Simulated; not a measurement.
# NaBa2RuO6, PBE: a self-consistent calculation at fixed positions

Program: an electronic-structure code (development build), plane waves with its own PAW datasets. The cell is a known structure type with other elements put in, at an estimated volume. It was generated, and needn't be a real material.

## Input

Lengths are in Å, energies in eV and positions fractional. Keys for the starting density, mixing and convergence are left out.

```yaml
crystal:
  lattice:
    - [0.0, 4.194122, 4.194122]
    - [4.194122, 0.0, 4.194122]
    - [4.194122, 4.194122, 0.0]
  atoms:
    - { symbol: Na, position: [0.5, 0.5, 0.5] }
    - { symbol: Ba, position: [0.25, 0.25, 0.25] }
    - { symbol: Ba, position: [0.75, 0.75, 0.75] }
    - { symbol: Ru, position: [0.0, 0.0, 0.0] }
    - { symbol: O, position: [0.776, 0.224, 0.224] }
    - { symbol: O, position: [0.224, 0.776, 0.224] }
    - { symbol: O, position: [0.224, 0.776, 0.776] }
    - { symbol: O, position: [0.776, 0.224, 0.776] }
    - { symbol: O, position: [0.224, 0.224, 0.776] }
    - { symbol: O, position: [0.776, 0.776, 0.224] }
kpoints:
  mp_grid: { grid: [4, 4, 4], shift: [0.0, 0.0, 0.0] }
magnetization:
  spin_polarized: false
scf:
  occupations: { method: fermi_dirac }
  lower_state_search: "off"
hamiltonian:
  pseudopotentials: { kind: paw }
  xc: pbe
basis:
  ecutwfc: 420
```

## Result

- Free energy: -22672.4372 eV per cell, -2267.2437 eV per atom (its zero depends on the PAW datasets)
- Energy extrapolated to zero smearing: -22672.3513 eV per cell
- Valence electrons: 81
- k-points at the start of the run: 8
- Spin: not polarised

Electrons near each atom are the smooth valence density's integral over a sphere (radii in Å: Na 1.40, Ba 1.40, Ru 1.40, O 0.95). The spheres may overlap, only waves up to 11 Å⁻¹ are summed, and the values aren't ionic charges.

| Atom | Electrons |
|---|---|
| Na 1 | 8.55 |
| Ba 2 | 7.34 |
| Ba 3 | 7.34 |
| Ru 4 | 16.56 |
| O 5 | 5.65 |
| O 6 | 5.65 |
| O 7 | 5.65 |
| O 8 | 5.65 |
| O 9 | 5.65 |
| O 10 | 5.65 |

Long-wave Fourier components of the smooth valence density, as its integral over the cell times exp(-iG·r), in electrons:

| h k l | d, Å | Re | Im |
|---|---|---|---|
| 0 0 1 | 4.843 | 10.1 | 0.00 |
| 0 1 0 | 4.843 | 10.1 | 0.00 |
| 1 0 0 | 4.843 | 10.1 | 0.00 |
| 1 1 1 | 4.843 | 10.1 | 0.00 |
| 0 1 1 | 4.194 | 19.4 | 0.00 |
| 1 0 1 | 4.194 | 19.4 | 0.00 |
| 1 1 0 | 4.194 | 19.4 | 0.00 |
| 1 2 1 | 2.966 | 14.6 | 0.00 |
| 2 1 1 | 2.966 | 14.6 | 0.00 |
| 0 1 -1 | 2.966 | 14.6 | 0.00 |
| 1 0 -1 | 2.966 | 14.6 | 0.00 |
| 1 1 2 | 2.966 | 14.6 | 0.00 |
| 1 -1 0 | 2.966 | 14.6 | 0.00 |
| 0 1 2 | 2.529 | 0.51 | 0.00 |

This state isn't known to be the ground state.
